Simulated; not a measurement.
# YSbPd, revPBE with spin-orbit coupling: a self-consistent calculation at fixed positions

Program: an electronic-structure code (development build), plane waves with its own PAW datasets. The cell is a known structure type with other elements put in, at an estimated volume. It was generated, and needn't be a real material.

## Input

Lengths are in Å, energies in eV and positions fractional. Keys for the starting density, mixing and convergence are left out.

```yaml
crystal:
  lattice:
    - [0.0, 3.19884, 3.19884]
    - [3.19884, 0.0, 3.19884]
    - [3.19884, 3.19884, 0.0]
  atoms:
    - { symbol: "Y", position: [0.5, 0.5, 0.5] }
    - { symbol: Sb, position: [0.0, 0.0, 0.0] }
    - { symbol: Pd, position: [0.25, 0.25, 0.25] }
kpoints:
  mp_grid: { grid: [5, 5, 5], shift: [0.0, 0.0, 0.0] }
magnetization:
  noncollinear: true
  spin_orbit: true
scf:
  occupations: { method: cold, width: 0.0977 }
hamiltonian:
  pseudopotentials: { kind: paw_fr }
  xc: revpbe
basis:
  ecutwfc: 420
```

## Result

- Free energy: -17330.7614 eV per cell, -5776.9205 eV per atom (its zero depends on the PAW datasets)
- Energy extrapolated to zero smearing: -17330.7614 eV per cell
- Valence electrons: 44
- k-points at the start of the run: 10
- Spin: spinor wavefunctions, with every site's spin moment under 0.01 μB

Electrons near each atom are the smooth valence density's integral over a sphere (radii in Å: Y 1.40, Sb 1.40, Pd 1.40). The spheres may overlap, only waves up to 11 Å⁻¹ are summed, and the values aren't ionic charges.

| Atom | Electrons |
|---|---|
| Y 1 | 9.05 |
| Sb 2 | 13.30 |
| Pd 3 | 17.60 |

Long-wave Fourier components of the smooth valence density, as its integral over the cell times exp(-iG·r), in electrons:

| h k l | d, Å | Re | Im |
|---|---|---|---|
| 0 1 0 | 3.694 | 3.88 | -13.5 |
| 1 0 0 | 3.694 | 3.88 | -13.5 |
| 0 0 1 | 3.694 | 3.88 | -13.5 |
| 1 1 1 | 3.694 | 3.88 | 13.5 |
| 1 1 0 | 3.199 | 2.77 | 0.00 |
| 0 1 1 | 3.199 | 2.77 | 0.00 |
| 1 0 1 | 3.199 | 2.77 | 0.00 |
| 1 -1 0 | 2.262 | 19.0 | 0.00 |
| 0 1 -1 | 2.262 | 19.0 | 0.00 |
| 1 0 -1 | 2.262 | 19.0 | 0.00 |
| 1 2 1 | 2.262 | 19.0 | 0.00 |
| 2 1 1 | 2.262 | 19.0 | 0.00 |
| 1 1 2 | 2.262 | 19.0 | 0.00 |
| 0 1 2 | 1.929 | 2.93 | 6.89 |

This state isn't known to be the ground state.
